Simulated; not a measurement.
# Al2Y2Zn2Se6, r2SCAN: a self-consistent calculation at fixed positions

Program: an electronic-structure code (development build), plane waves with its own PAW datasets. The cell is a known structure type with other elements put in, at an estimated volume. It was generated, and needn't be a real material.

## Input

Lengths are in Å, energies in eV and positions fractional. Keys for the starting density, mixing and convergence are left out.

```yaml
crystal:
  lattice:
    - [3.874417, 0.0, 0.0]
    - [1.937208, -7.22991, 0.0]
    - [0.0, 0.0, -10.113282]
  atoms:
    - { symbol: Al, position: [0.74239, 0.51522, 0.75] }
    - { symbol: Al, position: [0.25761, 0.48478, 0.25] }
    - { symbol: "Y", position: [0.0, 0.0, 0.0] }
    - { symbol: "Y", position: [0.0, 0.0, 0.5] }
    - { symbol: Zn, position: [0.45766, 0.08468, 0.75] }
    - { symbol: Zn, position: [0.54234, 0.91532, 0.25] }
    - { symbol: Se, position: [0.37962, 0.24076, 0.95493] }
    - { symbol: Se, position: [0.62038, 0.75924, 0.45493] }
    - { symbol: Se, position: [0.62038, 0.75924, 0.04507] }
    - { symbol: Se, position: [0.37962, 0.24076, 0.54507] }
    - { symbol: Se, position: [0.05921, 0.88158, 0.75] }
    - { symbol: Se, position: [0.94079, 0.11842, 0.25] }
kpoints:
  mp_grid: { grid: [5, 3, 2], shift: [0.0, 0.5, 0.0] }
magnetization:
  spin_polarized: false
scf:
  occupations: { method: fermi_dirac }
  lower_state_search: "off"
hamiltonian:
  pseudopotentials: { kind: paw }
  xc: r2scan
basis:
  ecutwfc: 500
```

## Result

- Free energy: -48330.2594 eV per cell, -4027.5216 eV per atom (its zero depends on the PAW datasets)
- Energy extrapolated to zero smearing: -48330.2592 eV per cell
- Valence electrons: 148
- k-points at the start of the run: 16
- Spin: not polarised

Electrons near each atom are the smooth valence density's integral over a sphere (radii in Å: Al 1.40, Y 1.40, Zn 1.40, Se 1.40). The spheres may overlap, only waves up to 11 Å⁻¹ are summed, and the values aren't ionic charges.

| Atom | Electrons |
|---|---|
| Al 1 | 1.46 |
| Al 2 | 1.46 |
| Y 3 | 9.20 |
| Y 4 | 9.20 |
| Zn 5 | 11.60 |
| Zn 6 | 11.60 |
| Se 7 | 15.26 |
| Se 8 | 15.26 |
| Se 9 | 15.26 |
| Se 10 | 15.26 |
| Se 11 | 15.34 |
| Se 12 | 15.34 |

Long-wave Fourier components of the smooth valence density, as its integral over the cell times exp(-iG·r), in electrons:

| h k l | d, Å | Re | Im |
|---|---|---|---|
| 0 1 0 | 7.230 | 58.8 | 0.00 |
| 0 1 1 | 5.881 | 7.14 | 0.00 |
| 0 1 -1 | 5.881 | -7.14 | 0.00 |
| 0 0 2 | 5.057 | 11.7 | 0.00 |
| 0 1 2 | 4.144 | -16.8 | 0.00 |
| 0 1 -2 | 4.144 | -16.8 | 0.00 |
| 1 0 0 | 3.742 | -18.0 | 0.00 |
| 1 1 0 | 3.742 | -18.0 | 0.00 |
| 0 2 0 | 3.615 | -23.1 | 0.00 |
| 1 0 1 | 3.510 | 21.3 | 0.00 |
| 1 0 -1 | 3.510 | -21.3 | 0.00 |
| 1 1 1 | 3.510 | -21.3 | 0.00 |
| 1 1 -1 | 3.510 | 21.3 | 0.00 |
| 0 2 1 | 3.404 | -6.11 | 0.00 |

This state isn't known to be the ground state.
